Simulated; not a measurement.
# Ba2Ir2In8, r2SCAN: a self-consistent calculation at fixed positions

Program: an electronic-structure code (development build), plane waves with its own PAW datasets. The cell matches entry 4305632 of the Crystallography Open Database, at 0.972 times its volume per atom.

## Input

Lengths are in Å, energies in eV and positions fractional. Keys for the starting density, mixing and convergence are left out.

```yaml
crystal:
  lattice:
    - [8.560152, 0.0, 0.0]
    - [0.0, 4.354168, 0.0]
    - [0.0, 0.0, 7.831519]
  atoms:
    - { symbol: Ba, position: [0.25, 0.0, 0.60801] }
    - { symbol: Ba, position: [0.75, 0.0, 0.39199] }
    - { symbol: Ir, position: [0.25, 0.0, 0.18371] }
    - { symbol: Ir, position: [0.75, 0.0, 0.81629] }
    - { symbol: In, position: [0.06853, 0.5, 0.2991] }
    - { symbol: In, position: [0.43147, 0.5, 0.2991] }
    - { symbol: In, position: [0.56853, 0.5, 0.7009] }
    - { symbol: In, position: [0.93147, 0.5, 0.7009] }
    - { symbol: In, position: [0.25, 0.5, 0.94534] }
    - { symbol: In, position: [0.75, 0.5, 0.05466] }
    - { symbol: In, position: [0.0, 0.0, 0.0] }
    - { symbol: In, position: [0.5, 0.0, 0.0] }
kpoints:
  mp_grid: { grid: [2, 4, 3], shift: [0.0, 0.0, 0.5] }
magnetization:
  spin_polarized: false
scf:
  occupations: { method: fermi_dirac }
  lower_state_search: "off"
hamiltonian:
  pseudopotentials: { kind: paw }
  xc: r2scan
basis:
  ecutwfc: 500
```

## Result

- Free energy: -80726.4415 eV per cell, -6727.2035 eV per atom (its zero depends on the PAW datasets)
- Energy extrapolated to zero smearing: -80726.3632 eV per cell
- Valence electrons: 158
- k-points at the start of the run: 12
- Spin: not polarised

Electrons near each atom are the smooth valence density's integral over a sphere (radii in Å: Ba 1.40, Ir 1.40, In 1.40). The spheres may overlap, only waves up to 11 Å⁻¹ are summed, and the values aren't ionic charges.

| Atom | Electrons |
|---|---|
| Ba 1 | 7.42 |
| Ba 2 | 7.42 |
| Ir 3 | 16.09 |
| Ir 4 | 16.09 |
| In 5 | 11.51 |
| In 6 | 11.51 |
| In 7 | 11.51 |
| In 8 | 11.51 |
| In 9 | 11.55 |
| In 10 | 11.55 |
| In 11 | 11.66 |
| In 12 | 11.66 |

Long-wave Fourier components of the smooth valence density, as its integral over the cell times exp(-iG·r), in electrons:

| h k l | d, Å | Re | Im |
|---|---|---|---|
| 0 0 1 | 7.832 | 31.3 | 0.00 |
| 1 0 1 | 5.778 | -28.0 | 0.00 |
| 1 0 -1 | 5.778 | 28.0 | 0.00 |
| 0 1 0 | 4.354 | -1.47 | 0.00 |
| 2 0 0 | 4.280 | -12.1 | 0.00 |
| 0 0 2 | 3.916 | -12.2 | 0.00 |
| 0 1 1 | 3.805 | 14.3 | 0.00 |
| 0 1 -1 | 3.805 | 14.3 | 0.00 |
| 2 0 1 | 3.756 | -8.45 | 0.00 |
| 2 0 -1 | 3.756 | -8.45 | 0.00 |
| 1 0 2 | 3.561 | -6.39 | 0.00 |
| 1 0 -2 | 3.561 | 6.39 | 0.00 |
| 1 1 1 | 3.477 | -7.86 | 0.00 |
| 1 1 -1 | 3.477 | 7.86 | 0.00 |

This state isn't known to be the ground state.
